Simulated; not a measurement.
# S8Dy4Co4, r2SCAN: a self-consistent calculation at fixed positions

Program: an electronic-structure code (development build), plane waves with its own PAW datasets. The cell is a known structure type with other elements put in, at an estimated volume. It was generated, and needn't be a real material.

## Input

Lengths are in Å, energies in eV and positions fractional. Keys for the starting density, mixing and convergence are left out.

```yaml
crystal:
  lattice:
    - [13.344115, 0.0, 0.0]
    - [0.0, 3.955594, 0.0]
    - [0.0, 0.0, 6.236451]
  atoms:
    - { symbol: S, position: [0.2935, 0.25, 0.2308] }
    - { symbol: S, position: [0.2065, 0.75, 0.7308] }
    - { symbol: S, position: [0.7935, 0.25, 0.2692] }
    - { symbol: S, position: [0.7065, 0.75, 0.7692] }
    - { symbol: S, position: [0.4622, 0.25, 0.759] }
    - { symbol: S, position: [0.0378, 0.75, 0.259] }
    - { symbol: S, position: [0.9622, 0.25, 0.741] }
    - { symbol: S, position: [0.5378, 0.75, 0.241] }
    - { symbol: Dy, position: [0.13466, 0.25, 0.49264] }
    - { symbol: Dy, position: [0.36534, 0.75, 0.99264] }
    - { symbol: Dy, position: [0.63466, 0.25, 0.00736] }
    - { symbol: Dy, position: [0.86534, 0.75, 0.50736] }
    - { symbol: Co, position: [0.4478, 0.25, 0.3885] }
    - { symbol: Co, position: [0.0522, 0.75, 0.8885] }
    - { symbol: Co, position: [0.9478, 0.25, 0.1115] }
    - { symbol: Co, position: [0.5522, 0.75, 0.6115] }
kpoints:
  mp_grid: { grid: [2, 5, 3], shift: [0.5, 0.5, 0.0] }
magnetization:
  spin_polarized: false
scf:
  occupations: { method: fermi_dirac, width: 0.0398 }
  lower_state_search: standard
hamiltonian:
  pseudopotentials: { kind: paw }
  xc: r2scan
basis:
  ecutwfc: 500
```

## Result

- Free energy: -70244.8234 eV per cell, -4390.3015 eV per atom (its zero depends on the PAW datasets)
- Energy extrapolated to zero smearing: -70244.6622 eV per cell
- Valence electrons: 196
- k-points at the start of the run: 6
- Spin: not polarised

Electrons near each atom are the smooth valence density's integral over a sphere (radii in Å: S 1.32, Dy 1.40, Co 1.39). The spheres may overlap, only waves up to 11 Å⁻¹ are summed, and the values aren't ionic charges.

| Atom | Electrons |
|---|---|
| S 1 | 5.49 |
| S 2 | 5.49 |
| S 3 | 5.49 |
| S 4 | 5.49 |
| S 5 | 5.47 |
| S 6 | 5.47 |
| S 7 | 5.47 |
| S 8 | 5.47 |
| Dy 9 | 17.87 |
| Dy 10 | 17.87 |
| Dy 11 | 17.87 |
| Dy 12 | 17.87 |
| Co 13 | 16.50 |
| Co 14 | 16.50 |
| Co 15 | 16.50 |
| Co 16 | 16.50 |

Long-wave Fourier components of the smooth valence density, as its integral over the cell times exp(-iG·r), in electrons:

| h k l | d, Å | Re | Im |
|---|---|---|---|
| 2 0 0 | 6.672 | 42.0 | 0.00 |
| 1 0 1 | 5.650 | -2.08 | 0.00 |
| 1 0 -1 | 5.650 | -2.08 | 0.00 |
| 2 0 1 | 4.556 | 21.5 | 0.00 |
| 2 0 -1 | 4.556 | -21.5 | 0.00 |
| 3 0 1 | 3.621 | 70.3 | 0.00 |
| 3 0 -1 | 3.621 | 70.3 | 0.00 |
| 2 1 0 | 3.403 | -9.22 | 0.00 |
| 2 -1 0 | 3.403 | 9.22 | 0.00 |
| 0 1 1 | 3.340 | -36.6 | 0.00 |
| 0 1 -1 | 3.340 | 36.6 | 0.00 |
| 4 0 0 | 3.336 | -25.9 | 0.00 |
| 1 1 1 | 3.240 | 50.9 | 0.00 |
| 1 1 -1 | 3.240 | 50.9 | 0.00 |

This state isn't known to be the ground state.
